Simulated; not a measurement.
# Br8Pb4, r2SCAN: a self-consistent calculation at fixed positions

Program: an electronic-structure code (development build), plane waves with its own PAW datasets. The cell matches entry 1530324 of the Crystallography Open Database, at 1.046 times its volume per atom.

## Input

Lengths are in Å, energies in eV and positions fractional. Keys for the starting density, mixing and convergence are left out.

```yaml
crystal:
  lattice:
    - [8.18137983, 0.0, 0.0]
    - [0.0, 9.68486954, 0.0]
    - [0.0, 0.0, 4.8037562]
  atoms:
    - { symbol: Br, position: [0.8576, 0.0778, 0.25] }
    - { symbol: Br, position: [0.1424, 0.9222, 0.75] }
    - { symbol: Br, position: [0.3576, 0.4222, 0.25] }
    - { symbol: Br, position: [0.6424, 0.5778, 0.75] }
    - { symbol: Br, position: [0.4807, 0.8376, 0.25] }
    - { symbol: Br, position: [0.5193, 0.1624, 0.75] }
    - { symbol: Br, position: [0.9807, 0.6624, 0.25] }
    - { symbol: Br, position: [0.0193, 0.3376, 0.75] }
    - { symbol: Pb, position: [0.2657, 0.0884, 0.25] }
    - { symbol: Pb, position: [0.7343, 0.9116, 0.75] }
    - { symbol: Pb, position: [0.7657, 0.4116, 0.25] }
    - { symbol: Pb, position: [0.2343, 0.5884, 0.75] }
kpoints:
  mp_grid: { grid: [3, 2, 4], shift: [0.5, 0.5, 0.0] }
magnetization:
  spin_polarized: false
scf:
  occupations: { method: methfessel_paxton, width: 0.0217 }
  lower_state_search: "off"
hamiltonian:
  pseudopotentials: { kind: paw }
  xc: r2scan
basis:
  ecutwfc: 500
```

## Result

- Free energy: -70038.9817 eV per cell, -5836.5818 eV per atom (its zero depends on the PAW datasets)
- Energy extrapolated to zero smearing: -70038.9817 eV per cell
- Valence electrons: 112
- k-points at the start of the run: 6
- Spin: not polarised

Electrons near each atom are the smooth valence density's integral over a sphere (radii in Å: Br 1.40, Pb 1.40). The spheres may overlap, only waves up to 11 Å⁻¹ are summed, and the values aren't ionic charges.

| Atom | Electrons |
|---|---|
| Br 1 | 6.08 |
| Br 2 | 6.08 |
| Br 3 | 6.08 |
| Br 4 | 6.08 |
| Br 5 | 6.06 |
| Br 6 | 6.06 |
| Br 7 | 6.06 |
| Br 8 | 6.06 |
| Pb 9 | 11.72 |
| Pb 10 | 11.72 |
| Pb 11 | 11.72 |
| Pb 12 | 11.72 |

Long-wave Fourier components of the smooth valence density, as its integral over the cell times exp(-iG·r), in electrons:

| h k l | d, Å | Re | Im |
|---|---|---|---|
| 1 1 0 | 6.250 | -3.14 | 0.00 |
| 1 -1 0 | 6.250 | -3.14 | 0.00 |
| 0 2 0 | 4.842 | 20.7 | 0.00 |
| 0 1 1 | 4.303 | -13.6 | 0.00 |
| 0 1 -1 | 4.303 | 13.6 | 0.00 |
| 1 2 0 | 4.167 | -20.7 | 0.00 |
| 1 -2 0 | 4.167 | 20.7 | 0.00 |
| 2 0 0 | 4.091 | -23.9 | 0.00 |
| 1 1 1 | 3.809 | -20.3 | 0.00 |
| 1 1 -1 | 3.809 | 20.3 | 0.00 |
| 1 -1 1 | 3.809 | -20.3 | 0.00 |
| 1 -1 -1 | 3.809 | 20.3 | 0.00 |
| 2 1 0 | 3.768 | 7.79 | 0.00 |
| 2 -1 0 | 3.768 | -7.79 | 0.00 |

This state isn't known to be the ground state.
